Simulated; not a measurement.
# Ni4Zn4, r2SCAN: a self-consistent calculation at fixed positions

Program: an electronic-structure code (development build), plane waves with its own PAW datasets. The cell is disordered. It was generated, and needn't be a real material.

## Input

Lengths are in Å, energies in eV and positions fractional. Keys for the starting density, mixing and convergence are left out.

```yaml
crystal:
  lattice:
    - [5.279893, 0.369665, 0.074087]
    - [0.128261, 4.717009, -0.060213]
    - [0.892378, 0.173918, 5.020402]
  atoms:
    - { symbol: Ni, position: [0.946848, 0.493605, 0.506438] }
    - { symbol: Ni, position: [0.441769, 0.583913, 0.69263] }
    - { symbol: Ni, position: [0.139862, 0.190966, 0.851681] }
    - { symbol: Ni, position: [0.61764, 0.447794, 0.207297] }
    - { symbol: Zn, position: [0.30175, 0.88501, 0.278397] }
    - { symbol: Zn, position: [0.82362, 0.008431, 0.399997] }
    - { symbol: Zn, position: [0.608353, 0.057088, 0.880952] }
    - { symbol: Zn, position: [0.997603, 0.703539, 0.977217] }
kpoints:
  mp_grid: { grid: [4, 4, 4], shift: [0.5, 0.5, 0.5] }
magnetization:
  spin_polarized: false
scf:
  occupations: { method: fermi_dirac }
  lower_state_search: "off"
hamiltonian:
  pseudopotentials: { kind: paw }
  xc: r2scan
basis:
  ecutwfc: 500
```

## Result

- Free energy: -36681.1774 eV per cell, -4585.1472 eV per atom (its zero depends on the PAW datasets)
- Energy extrapolated to zero smearing: -36681.0602 eV per cell
- Valence electrons: 120
- k-points at the start of the run: 32
- Spin: not polarised

Electrons near each atom are the smooth valence density's integral over a sphere (radii in Å: Ni 1.38, Zn 1.40). The spheres may overlap, only waves up to 11 Å⁻¹ are summed, and the values aren't ionic charges.

| Atom | Electrons |
|---|---|
| Ni 1 | 17.39 |
| Ni 2 | 17.36 |
| Ni 3 | 17.41 |
| Ni 4 | 17.46 |
| Zn 5 | 11.23 |
| Zn 6 | 11.36 |
| Zn 7 | 11.30 |
| Zn 8 | 11.42 |

Long-wave Fourier components of the smooth valence density, as its integral over the cell times exp(-iG·r), in electrons:

| h k l | d, Å | Re | Im |
|---|---|---|---|
| 1 0 0 | 5.173 | 2.20 | 4.12 |
| 0 0 1 | 5.008 | -0.29 | 5.41 |
| 0 1 0 | 4.697 | -14.6 | -0.25 |
| 1 0 1 | 3.996 | 10.8 | -5.42 |
| 1 1 0 | 3.651 | 7.86 | -10.3 |
| 0 1 1 | 3.440 | 19.6 | -7.16 |
| 0 1 -1 | 3.412 | 7.42 | -4.27 |
| 1 -1 0 | 3.326 | 0.68 | -3.07 |
| 1 0 -1 | 3.300 | -20.3 | -10.2 |
| 1 1 1 | 3.169 | -5.45 | -8.52 |
| 1 -1 1 | 2.932 | -14.9 | -1.01 |
| 1 1 -1 | 2.772 | 0.54 | 19.3 |
| 1 -1 -1 | 2.634 | 32.6 | -21.3 |
| 2 0 0 | 2.587 | 16.5 | -5.12 |

This state isn't known to be the ground state.
